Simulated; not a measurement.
# FeAlO5, r2SCAN: a self-consistent calculation at fixed positions

Program: an electronic-structure code (development build), plane waves with its own PAW datasets. The cell is a known structure type with other elements put in, at an estimated volume. It was generated, and needn't be a real material.

## Input

Lengths are in Å, energies in eV and positions fractional. Keys for the starting density, mixing and convergence are left out.

```yaml
crystal:
  lattice:
    - [0.0, 0.0, 3.290193]
    - [3.435447, -2.868537, 1.645097]
    - [3.435447, 2.868537, -1.645097]
  atoms:
    - { symbol: Fe, position: [0.0, 0.0, 0.0] }
    - { symbol: Al, position: [0.0, 0.5, 0.5] }
    - { symbol: O, position: [0.0, 0.742, 0.742] }
    - { symbol: O, position: [0.0, 0.258, 0.258] }
    - { symbol: O, position: [0.5, 0.5, 0.5] }
    - { symbol: O, position: [0.709, 0.791, 0.209] }
    - { symbol: O, position: [0.291, 0.209, 0.791] }
kpoints:
  mp_grid: { grid: [6, 4, 4], shift: [0.0, 0.5, 0.5] }
magnetization:
  spin_polarized: true
  magnetic_field: 29.47
scf:
  occupations: { method: fermi_dirac, width: 0.0111 }
hamiltonian:
  pseudopotentials: { kind: paw }
  xc: r2scan
basis:
  ecutwfc: 500
```

## Result

- Free energy: -7862.0586 eV per cell, -1123.1512 eV per atom (its zero depends on the PAW datasets)
- Energy extrapolated to zero smearing: -7862.0584 eV per cell
- Valence electrons: 49
- k-points at the start of the run: 32
- Spin: collinear
- Total spin moment of the cell: about 1.0 μB

Electrons near each atom are the smooth valence density's integral over a sphere (radii in Å: Fe 1.40, Al 1.40, O 0.95). The spheres may overlap, only waves up to 11 Å⁻¹ are summed, and the values aren't ionic charges. The spin moments are the program's own, from other spheres that don't overlap.

| Atom | Electrons | Spin moment, μB |
|---|---|---|
| Fe 1 | 16.55 | 2.69 |
| Al 2 | 8.05 | 0.01 |
| O 3 | 5.71 | -0.22 |
| O 4 | 5.71 | -0.22 |
| O 5 | 5.76 | -0.63 |
| O 6 | 5.69 | -0.32 |
| O 7 | 5.69 | -0.32 |

Long-wave Fourier components of the smooth valence density, as its integral over the cell times exp(-iG·r), in electrons:

| h k l | d, Å | Re | Im |
|---|---|---|---|
| 0 0 1 | 4.404 | 8.66 | 0.00 |
| 0 1 0 | 4.404 | 8.66 | 0.00 |
| 0 1 1 | 3.435 | 17.4 | 0.00 |
| 1 0 -1 | 2.967 | 5.61 | 0.00 |
| 1 1 0 | 2.967 | 5.61 | 0.00 |
| 0 1 -1 | 2.869 | 16.7 | 0.00 |
| 1 1 -1 | 2.854 | 13.3 | 0.00 |
| 1 0 0 | 2.854 | 13.3 | 0.00 |
| 0 0 2 | 2.202 | -0.11 | 0.00 |
| 0 2 0 | 2.202 | -0.11 | 0.00 |
| 1 0 -2 | 2.195 | -2.79 | 0.00 |
| 1 1 1 | 2.195 | -2.79 | 0.00 |
| 1 2 0 | 2.195 | -2.79 | 0.00 |
| 1 -1 -1 | 2.195 | -2.79 | 0.00 |

This state isn't known to be the ground state.
